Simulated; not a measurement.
# Sr2Ge2O6, r2SCAN: a self-consistent calculation at fixed positions

Program: an electronic-structure code (development build), plane waves with its own PAW datasets. The cell is a slab in vacuum. It was generated, and needn't be a real material.

## Input

Lengths are in Å, energies in eV and positions fractional. Keys for the starting density, mixing and convergence are left out.

```yaml
crystal:
  lattice:
    - [3.887826, 0.0, 0.0]
    - [0.026762, 3.88944, 0.0]
    - [0.0, 0.0, 23.08661139]
  atoms:
    - { symbol: Sr, position: [0.002691, 0.985343, 0.45894852] }
    - { symbol: Sr, position: [0.946915, 0.995081, 0.63078445] }
    - { symbol: Ge, position: [0.404133, 0.490202, 0.36817876] }
    - { symbol: Ge, position: [0.545822, 0.537204, 0.53488665] }
    - { symbol: O, position: [0.496252, 0.510876, 0.46657768] }
    - { symbol: O, position: [0.532028, 0.461698, 0.63182124] }
    - { symbol: O, position: [0.988468, 0.511658, 0.38346012] }
    - { symbol: O, position: [0.914366, 0.492408, 0.53483979] }
    - { symbol: O, position: [0.446823, 0.003877, 0.38179188] }
    - { symbol: O, position: [0.533347, 0.038686, 0.54754356] }
kpoints:
  mp_grid: { grid: [5, 5, 1], shift: [0.0, 0.0, 0.0] }
magnetization:
  spin_polarized: false
scf:
  occupations: { method: fermi_dirac, width: 0.0518 }
  lower_state_search: "off"
hamiltonian:
  pseudopotentials: { kind: paw }
  xc: r2scan
efield:
  axis: 3
  dipole_correction: true
basis:
  ecutwfc: 500
```

## Result

- Free energy: -19126.8490 eV per cell, -1912.6849 eV per atom (its zero depends on the PAW datasets)
- Energy extrapolated to zero smearing: -19126.8299 eV per cell
- Valence electrons: 84
- k-points at the start of the run: 13
- Spin: not polarised

Electrons near each atom are the smooth valence density's integral over a sphere (radii in Å: Sr 1.40, Ge 1.40, O 0.95). The spheres may overlap, only waves up to 11 Å⁻¹ are summed, and the values aren't ionic charges.

| Atom | Electrons |
|---|---|
| Sr 1 | 8.12 |
| Sr 2 | 8.02 |
| Ge 3 | 13.75 |
| Ge 4 | 16.33 |
| O 5 | 5.94 |
| O 6 | 5.56 |
| O 7 | 5.79 |
| O 8 | 6.16 |
| O 9 | 5.66 |
| O 10 | 5.74 |

Long-wave Fourier components of the smooth valence density, as its integral over the cell times exp(-iG·r), in electrons:

| h k l | d, Å | Re | Im |
|---|---|---|---|
| 0 0 1 | 23.087 | -69.5 | -4.33 |
| 0 0 2 | 11.543 | 34.9 | 5.40 |
| 0 0 3 | 7.696 | -0.81 | -1.60 |
| 0 0 4 | 5.772 | -15.2 | -6.00 |
| 0 0 5 | 4.617 | 9.58 | 14.1 |
| 0 1 0 | 3.889 | -19.5 | 0.43 |
| 1 0 0 | 3.888 | -17.9 | 2.25 |
| 0 0 6 | 3.848 | 7.19 | -18.6 |
| 0 1 1 | 3.835 | 16.8 | 4.94 |
| 0 1 -1 | 3.835 | 15.6 | -6.74 |
| 1 0 1 | 3.834 | 5.86 | -0.10 |
| 1 0 -1 | 3.834 | 24.0 | -6.65 |
| 0 1 2 | 3.686 | -9.35 | -4.56 |
| 0 1 -2 | 3.686 | -7.73 | 8.45 |

This state isn't known to be the ground state.
